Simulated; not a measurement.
# Ga2Nd3S8Na, a composed functional: a self-consistent calculation at fixed positions

Program: an electronic-structure code (development build), plane waves with its own PAW datasets. The cell is a known structure type with other elements put in, then strained and with its atoms displaced. It was generated, and needn't be a real material.

## Input

Lengths are in Å, energies in eV and positions fractional. Keys for the starting density, mixing and convergence are left out.

```yaml
crystal:
  lattice:
    - [3.810451, 6.915827, -0.074245]
    - [-4.124412, 7.097092, 0.085645]
    - [-0.128064, 0.005271, 6.391427]
  atoms:
    - { symbol: Ga, position: [0.665338, 0.664065, 0.396913] }
    - { symbol: Ga, position: [0.327964, 0.331511, 0.615193] }
    - { symbol: Nd, position: [0.495364, 0.503414, 0.999831] }
    - { symbol: Nd, position: [0.997729, 0.507827, 0.998997] }
    - { symbol: Nd, position: [0.507199, 0.990597, 0.000701] }
    - { symbol: S, position: [0.666299, 0.664185, 0.770438] }
    - { symbol: S, position: [0.329079, 0.33385, 0.235838] }
    - { symbol: S, position: [0.348791, 0.823986, 0.234787] }
    - { symbol: S, position: [0.818449, 0.357502, 0.238612] }
    - { symbol: S, position: [0.82558, 0.818468, 0.239812] }
    - { symbol: S, position: [0.190625, 0.171682, 0.763353] }
    - { symbol: S, position: [0.171878, 0.649202, 0.768269] }
    - { symbol: S, position: [0.64479, 0.184248, 0.763506] }
    - { symbol: Na, position: [0.006669, 0.000469, 0.496769] }
kpoints:
  mp_grid: { grid: [3, 3, 3], shift: [0.0, 0.0, 0.0] }
magnetization:
  spin_polarized: false
scf:
  occupations: { method: gaussian, width: 0.016 }
  lower_state_search: standard
hamiltonian:
  pseudopotentials: { kind: paw }
  xc: { exchange: r2scan, correlation: pbe }
basis:
  ecutwfc: 500
```

## Result

- Free energy: -38362.0994 eV per cell, -2740.1500 eV per atom (its zero depends on the PAW datasets)
- Energy extrapolated to zero smearing: -38362.0973 eV per cell
- Valence electrons: 125
- k-points at the start of the run: 14
- Spin: not polarised

Electrons near each atom are the smooth valence density's integral over a sphere (radii in Å: Ga 1.40, Nd 1.40, S 1.32, Na 1.40). The spheres may overlap, only waves up to 11 Å⁻¹ are summed, and the values aren't ionic charges.

| Atom | Electrons |
|---|---|
| Ga 1 | 11.99 |
| Ga 2 | 12.06 |
| Nd 3 | 11.59 |
| Nd 4 | 11.61 |
| Nd 5 | 11.60 |
| S 6 | 5.51 |
| S 7 | 5.46 |
| S 8 | 5.42 |
| S 9 | 5.42 |
| S 10 | 5.44 |
| S 11 | 5.46 |
| S 12 | 5.44 |
| S 13 | 5.41 |
| Na 14 | 8.16 |

Long-wave Fourier components of the smooth valence density, as its integral over the cell times exp(-iG·r), in electrons:

| h k l | d, Å | Re | Im |
|---|---|---|---|
| 0 1 0 | 7.034 | -18.0 | 1.44 |
| 1 1 0 | 7.001 | -17.9 | -0.39 |
| 1 0 0 | 6.766 | -17.3 | -0.51 |
| 0 0 1 | 6.388 | 11.7 | 0.48 |
| 0 1 1 | 4.815 | 3.66 | 1.02 |
| 1 0 -1 | 4.726 | -22.8 | 0.74 |
| 1 1 1 | 4.719 | -22.3 | 0.39 |
| 1 1 -1 | 4.718 | 3.88 | 2.17 |
| 0 1 -1 | 4.647 | -22.6 | 1.50 |
| 1 0 1 | 4.568 | 3.55 | -0.36 |
| 1 2 0 | 4.104 | 19.3 | -0.67 |
| 1 -1 0 | 3.962 | 19.2 | -0.65 |
| 2 1 0 | 3.944 | 19.2 | 1.09 |
| 0 2 0 | 3.517 | 7.21 | -0.51 |

This state isn't known to be the ground state.
